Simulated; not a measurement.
# Pt3Ce3Mg3, PBE: a self-consistent calculation at fixed positions

Program: an electronic-structure code (development build), plane waves with its own PAW datasets. The cell is strained, with displaced atoms. It was generated, and needn't be a real material.

## Input

Lengths are in Å, energies in eV and positions fractional. Keys for the starting density, mixing and convergence are left out.

```yaml
crystal:
  lattice:
    - [7.654148, 0.03089, -0.024406]
    - [-3.800323, 6.546742, -0.007889]
    - [-0.013377, -0.012716, 4.17208]
  atoms:
    - { symbol: Pt, position: [0.031239, 0.009712, 0.003201] }
    - { symbol: Ce, position: [0.368826, 0.010547, 0.972872] }
    - { symbol: Ce, position: [0.590596, 0.59503, 0.037001] }
    - { symbol: Ce, position: [0.005008, 0.41158, 0.002704] }
    - { symbol: Mg, position: [0.759187, 0.997375, 0.485286] }
    - { symbol: Mg, position: [0.26168, 0.251125, 0.48894] }
    - { symbol: Mg, position: [0.012359, 0.783609, 0.461833] }
    - { symbol: Pt, position: [0.661997, 0.310081, 0.522339] }
    - { symbol: Pt, position: [0.320322, 0.672429, 0.49174] }
kpoints:
  mp_grid: { grid: [3, 3, 4], shift: [0.5, 0.5, 0.0] }
magnetization:
  spin_polarized: false
scf:
  occupations: { method: fermi_dirac }
  lower_state_search: "off"
hamiltonian:
  pseudopotentials: { kind: paw }
  xc: pbe
basis:
  ecutwfc: 420
```

## Result

- Free energy: -63073.8950 eV per cell, -7008.2106 eV per atom (its zero depends on the PAW datasets)
- Energy extrapolated to zero smearing: -63073.5365 eV per cell
- Valence electrons: 120
- k-points at the start of the run: 19
- Spin: not polarised

Electrons near each atom are the smooth valence density's integral over a sphere (radii in Å: Pt 1.40, Ce 1.40, Mg 1.40). The spheres may overlap, only waves up to 11 Å⁻¹ are summed, and the values aren't ionic charges.

| Atom | Electrons |
|---|---|
| Pt 1 | 17.15 |
| Ce 2 | 9.47 |
| Ce 3 | 9.29 |
| Ce 4 | 9.30 |
| Mg 5 | 8.98 |
| Mg 6 | 9.15 |
| Mg 7 | 9.18 |
| Pt 8 | 16.93 |
| Pt 9 | 16.93 |

Long-wave Fourier components of the smooth valence density, as its integral over the cell times exp(-iG·r), in electrons:

| h k l | d, Å | Re | Im |
|---|---|---|---|
| 1 0 0 | 6.635 | 4.38 | -6.94 |
| 1 -1 0 | 6.588 | 3.22 | -4.65 |
| 0 1 0 | 6.562 | 7.06 | -2.09 |
| 0 0 1 | 4.172 | -16.9 | -2.85 |
| 2 -1 0 | 3.827 | 18.3 | -4.11 |
| 1 1 0 | 3.811 | 25.7 | 2.13 |
| 1 -2 0 | 3.785 | 26.1 | -4.09 |
| 1 0 -1 | 3.546 | 14.6 | -0.12 |
| 0 1 -1 | 3.530 | 5.66 | -0.80 |
| 1 -1 -1 | 3.529 | 13.6 | 1.04 |
| 1 -1 1 | 3.521 | 16.8 | -6.17 |
| 1 0 1 | 3.518 | 13.2 | -4.80 |
| 0 1 1 | 3.511 | 14.0 | 0.16 |
| 2 0 0 | 3.317 | -2.12 | -5.09 |

This state isn't known to be the ground state.
